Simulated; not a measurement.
# O3Ni2Y, r2SCANh: a self-consistent calculation at fixed positions

Program: an electronic-structure code (development build), plane waves with its own PAW datasets. The cell is a known structure type with other elements put in, at an estimated volume. It was generated, and needn't be a real material.

## Input

Lengths are in Å, energies in eV and positions fractional. Keys for the starting density, mixing and convergence are left out.

```yaml
crystal:
  lattice:
    - [3.81072178, 0.0, 0.0]
    - [1.90536089, -5.604125, 0.0]
    - [0.0, 0.0, -3.38547745]
  atoms:
    - { symbol: O, position: [0.5, 0.0, 0.0] }
    - { symbol: Ni, position: [0.3342, 0.3316, 0.0], spin: 2.0 }
    - { symbol: Ni, position: [0.6658, 0.6684, 0.0], spin: 2.0 }
    - { symbol: O, position: [0.1699, 0.6602, 0.0] }
    - { symbol: O, position: [0.8301, 0.3398, 0.0] }
    - { symbol: "Y", position: [0.0, 0.0, 0.5] }
kpoints:
  mp_grid: { grid: [5, 3, 5], shift: [0, 0, 0] }
magnetization:
  spin_polarized: true
scf:
  occupations: { method: fermi_dirac }
hamiltonian:
  pseudopotentials: { kind: paw }
  xc: r2scanh
basis:
  ecutwfc: 500
```

## Result

- Free energy: -17256.4248 eV per cell, -2876.0708 eV per atom (its zero depends on the PAW datasets)
- Energy extrapolated to zero smearing: -17256.4083 eV per cell
- Valence electrons: 65
- k-points at the start of the run: 24
- Spin: collinear
- Total spin moment of the cell: about 1.0 μB

Electrons near each atom are the smooth valence density's integral over a sphere (radii in Å: O 0.95, Ni 1.38, Y 1.40). The spheres may overlap, only waves up to 11 Å⁻¹ are summed, and the values aren't ionic charges. The spin moments are the program's own, from other spheres that don't overlap.

| Atom | Electrons | Spin moment, μB |
|---|---|---|
| O 1 | 5.80 | -0.02 |
| Ni 2 | 18.57 | 0.54 |
| Ni 3 | 18.57 | 0.54 |
| O 4 | 5.80 | -0.02 |
| O 5 | 5.80 | -0.02 |
| Y 6 | 8.67 | 0.00 |

Long-wave Fourier components of the smooth valence density, as its integral over the cell times exp(-iG·r), in electrons:

| h k l | d, Å | Re | Im |
|---|---|---|---|
| 0 1 0 | 5.604 | -8.16 | 0.00 |
| 1 0 0 | 3.608 | -8.74 | 0.00 |
| 1 1 0 | 3.608 | -8.74 | 0.00 |
| 0 0 1 | 3.385 | 37.0 | 0.00 |
| 0 1 1 | 2.898 | -18.2 | 0.00 |
| 0 1 -1 | 2.898 | -18.2 | 0.00 |
| 0 2 0 | 2.802 | -8.37 | 0.00 |
| 1 2 0 | 2.668 | 17.8 | 0.00 |
| 1 -1 0 | 2.668 | 17.8 | 0.00 |
| 1 0 1 | 2.469 | -16.5 | 0.00 |
| 1 0 -1 | 2.469 | -16.5 | 0.00 |
| 1 1 1 | 2.469 | -16.5 | 0.00 |
| 1 1 -1 | 2.469 | -16.5 | 0.00 |
| 0 2 1 | 2.159 | -14.5 | 0.00 |

This state isn't known to be the ground state.
